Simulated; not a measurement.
# K2OsF2Cl4, a composed functional: a self-consistent calculation at fixed positions

Program: an electronic-structure code (development build), plane waves with its own PAW datasets. The cell is a known structure type with other elements put in, at an estimated volume. It was generated, and needn't be a real material.

## Input

Lengths are in Å, energies in eV and positions fractional. Keys for the starting density, mixing and convergence are left out.

```yaml
crystal:
  lattice:
    - [-3.56021238, 3.56021238, 4.45701284]
    - [3.56021238, -3.56021238, 4.45701284]
    - [3.56021238, 3.56021238, -4.45701284]
  atoms:
    - { symbol: K, position: [0.75, 0.25, 0.5] }
    - { symbol: K, position: [0.25, 0.75, 0.5] }
    - { symbol: Os, position: [0.0, 0.0, 0.0] }
    - { symbol: F, position: [0.1999, 0.1999, 0.0] }
    - { symbol: F, position: [0.8001, 0.8001, 0.0] }
    - { symbol: Cl, position: [0.2406, 0.2406, 0.4812] }
    - { symbol: Cl, position: [0.2406, 0.7594, 0.0] }
    - { symbol: Cl, position: [0.7594, 0.7594, 0.5188] }
    - { symbol: Cl, position: [0.7594, 0.2406, 0.0] }
kpoints:
  mp_grid: { grid: [3, 3, 4], shift: [0.0, 0.0, 0.5] }
magnetization:
  spin_polarized: false
scf:
  occupations: { method: fermi_dirac }
  lower_state_search: "off"
hamiltonian:
  pseudopotentials: { kind: paw }
  xc:
    exchange: { pbe: { weight: 1.0, kappa: 0.914, mu: 0.1367 } }
    correlation: { pbe: { weight: 1.0, beta: 0.0617 } }
basis:
  ecutwfc: 420
```

## Result

- Free energy: -20153.7426 eV per cell, -2239.3047 eV per atom (its zero depends on the PAW datasets)
- Energy extrapolated to zero smearing: -20153.6104 eV per cell
- Valence electrons: 76
- k-points at the start of the run: 12
- Spin: not polarised

Electrons near each atom are the smooth valence density's integral over a sphere (radii in Å: K 1.40, Os 1.40, F 0.96, Cl 1.28). The spheres may overlap, only waves up to 11 Å⁻¹ are summed, and the values aren't ionic charges.

| Atom | Electrons |
|---|---|
| K 1 | 7.79 |
| K 2 | 7.79 |
| Os 3 | 15.58 |
| F 4 | 6.78 |
| F 5 | 6.78 |
| Cl 6 | 6.22 |
| Cl 7 | 6.22 |
| Cl 8 | 6.22 |
| Cl 9 | 6.22 |

Long-wave Fourier components of the smooth valence density, as its integral over the cell times exp(-iG·r), in electrons:

| h k l | d, Å | Re | Im |
|---|---|---|---|
| 1 0 -1 | 5.563 | 18.6 | 0.00 |
| 0 1 0 | 5.563 | 18.6 | 0.00 |
| 0 1 -1 | 5.563 | 18.6 | 0.00 |
| 1 0 0 | 5.563 | 18.6 | 0.00 |
| 1 -1 0 | 5.035 | 11.6 | 0.00 |
| 0 0 1 | 5.035 | 11.6 | 0.00 |
| 1 1 -1 | 4.457 | 9.40 | 0.00 |
| 1 -1 1 | 3.560 | 16.4 | 0.00 |
| 1 -1 -1 | 3.560 | 16.4 | 0.00 |
| 1 1 -2 | 3.337 | 11.6 | 0.00 |
| 2 0 -1 | 3.337 | 11.6 | 0.00 |
| 0 2 -1 | 3.337 | 11.6 | 0.00 |
| 1 1 0 | 3.337 | 11.6 | 0.00 |
| 0 1 1 | 2.999 | 11.4 | 0.00 |

This state isn't known to be the ground state.
